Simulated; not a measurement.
# FeS2Ag, a composed functional +U: a self-consistent calculation at fixed positions

Program: an electronic-structure code (development build), plane waves with its own PAW datasets. The cell is a known structure type with other elements put in, at an estimated volume. It was generated, and needn't be a real material.

## Input

Lengths are in Å, energies in eV and positions fractional. Keys for the starting density, mixing and convergence are left out.

```yaml
crystal:
  lattice:
    - [3.53225454, 0.0, 0.0]
    - [-1.76612676, 3.05902689, 0.0]
    - [-1.76612676, 1.01967563, 6.91429685]
  atoms:
    - { symbol: Fe, position: [0.0, 0.0, 0.0] }
    - { symbol: S, position: [0.73, 0.27, 0.19] }
    - { symbol: S, position: [0.274, 0.726, 0.822] }
    - { symbol: Ag, position: [0.155, 0.845, 0.465] }
kpoints:
  mp_grid: { grid: [6, 6, 3], shift: [0.5, 0.5, 0.5] }
magnetization:
  spin_polarized: false
scf:
  occupations: { method: fermi_dirac }
  lower_state_search: "off"
hamiltonian:
  pseudopotentials: { kind: paw }
  xc: { exchange: { slater: 0.53, b88: 0.47 }, correlation: vwn5 }
  hubbard:
    projectors: all-electron-ortho-atomic
    sites: [{ species: Fe, l: d, u_eff: 3.06 }]
basis:
  ecutwfc: 420
```

## Result

- Free energy: -13806.4903 eV per cell, -3451.6226 eV per atom (its zero depends on the PAW datasets)
- Energy extrapolated to zero smearing: -13806.4215 eV per cell
- Valence electrons: 47
- k-points at the start of the run: 33
- Spin: not polarised

Electrons near each atom are the smooth valence density's integral over a sphere (radii in Å: Fe 1.40, S 1.32, Ag 1.40). The spheres may overlap, only waves up to 11 Å⁻¹ are summed, and the values aren't ionic charges.

| Atom | Electrons |
|---|---|
| Fe 1 | 15.76 |
| S 2 | 5.29 |
| S 3 | 5.32 |
| Ag 4 | 17.93 |

Eigenvalues of the Hubbard occupation matrices (for one spin):

- Fe 1 3d: 0.35 0.35 0.90 0.91 0.91

Long-wave Fourier components of the smooth valence density, as the integral over the cell of the density times exp(-iG·r), in electrons:

| h k l | d, Å | Re | Im |
|---|---|---|---|
| 0 0 1 | 6.914 | 2.02 | -3.92 |
| 0 0 2 | 3.457 | 20.5 | 6.21 |
| 1 0 0 | 3.026 | 17.9 | -10.5 |
| 1 -1 -1 | 3.026 | 17.9 | 10.5 |
| 0 1 0 | 3.026 | 17.9 | 10.5 |
| 1 0 -1 | 2.934 | 1.91 | 11.4 |
| 1 -1 0 | 2.934 | 1.91 | -11.4 |
| 0 1 1 | 2.934 | 1.91 | -11.4 |
| 1 0 1 | 2.635 | 5.63 | 7.64 |
| 1 -1 -2 | 2.635 | 5.63 | -7.64 |
| 0 1 -1 | 2.635 | 5.63 | -7.64 |
| 1 0 -2 | 2.462 | 9.59 | -10.7 |
| 1 -1 1 | 2.462 | 9.59 | 10.7 |
| 0 1 2 | 2.462 | 9.59 | 10.7 |

This state isn't known to be the ground state. Spin polarisation was switched off, and a magnetic state may lie much lower.
